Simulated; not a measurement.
# O7Mg2P2, PBE: a self-consistent calculation at fixed positions

Program: an electronic-structure code (development build), plane waves with its own PAW datasets. The cell is strained, with displaced atoms. It was generated, and needn't be a real material.

## Input

Lengths are in Å, energies in eV and positions fractional. Keys for the starting density, mixing and convergence are left out.

```yaml
crystal:
  lattice:
    - [3.15616, 4.128122, -0.06761]
    - [3.315811, -4.253259, 0.07328]
    - [1.09031, 0.05328, -4.361229]
  atoms:
    - { symbol: O, position: [0.996917, 0.001609, 0.994867] }
    - { symbol: O, position: [0.384131, 0.071891, 0.29555] }
    - { symbol: O, position: [0.929405, 0.616779, 0.702509] }
    - { symbol: O, position: [0.60667, 0.917548, 0.717861] }
    - { symbol: O, position: [0.074991, 0.381667, 0.293148] }
    - { symbol: Mg, position: [0.30773, 0.688925, 0.496513] }
    - { symbol: Mg, position: [0.68363, 0.302755, 0.495706] }
    - { symbol: P, position: [0.218412, 0.226188, 0.108921] }
    - { symbol: P, position: [0.786187, 0.777739, 0.901215] }
    - { symbol: O, position: [0.399571, 0.398966, 0.773969] }
    - { symbol: O, position: [0.600923, 0.596064, 0.224236] }
kpoints:
  mp_grid: { grid: [4, 4, 4], shift: [0.5, 0.5, 0.5] }
magnetization:
  spin_polarized: false
scf:
  occupations: { method: fermi_dirac }
  lower_state_search: "off"
hamiltonian:
  pseudopotentials: { kind: paw }
  xc: pbe
basis:
  ecutwfc: 420
```

## Result

- Free energy: -9340.3557 eV per cell, -849.1232 eV per atom (its zero depends on the PAW datasets)
- Energy extrapolated to zero smearing: -9340.3557 eV per cell
- Valence electrons: 72
- k-points at the start of the run: 32
- Spin: not polarised

Electrons near each atom are the smooth valence density's integral over a sphere (radii in Å: O 0.95, Mg 1.40, P 1.39). The spheres may overlap, only waves up to 11 Å⁻¹ are summed, and the values aren't ionic charges.

| Atom | Electrons |
|---|---|
| O 1 | 6.03 |
| O 2 | 5.86 |
| O 3 | 5.92 |
| O 4 | 5.85 |
| O 5 | 5.98 |
| Mg 6 | 9.70 |
| Mg 7 | 9.63 |
| P 8 | 8.61 |
| P 9 | 8.73 |
| O 10 | 5.85 |
| O 11 | 5.87 |

Long-wave Fourier components of the smooth valence density, as its integral over the cell times exp(-iG·r), in electrons:

| h k l | d, Å | Re | Im |
|---|---|---|---|
| 0 1 0 | 5.135 | -6.88 | -0.05 |
| 1 0 0 | 4.915 | -7.17 | -0.44 |
| 0 0 1 | 4.360 | -10.6 | -0.23 |
| 1 -1 0 | 4.187 | 1.35 | 0.03 |
| 1 0 1 | 3.666 | 2.37 | 0.73 |
| 0 1 1 | 3.660 | 1.63 | 0.54 |
| 1 1 0 | 3.138 | 0.75 | 0.47 |
| 1 -1 1 | 3.072 | 20.5 | 0.74 |
| 0 1 -1 | 3.066 | 15.4 | -0.12 |
| 1 -1 -1 | 2.970 | 20.2 | 0.37 |
| 1 0 -1 | 2.967 | 14.3 | 0.52 |
| 1 1 1 | 2.902 | -19.8 | -0.89 |
| 1 -2 0 | 2.594 | 7.34 | 0.11 |
| 0 2 0 | 2.567 | 0.04 | -0.15 |

This state isn't known to be the ground state.
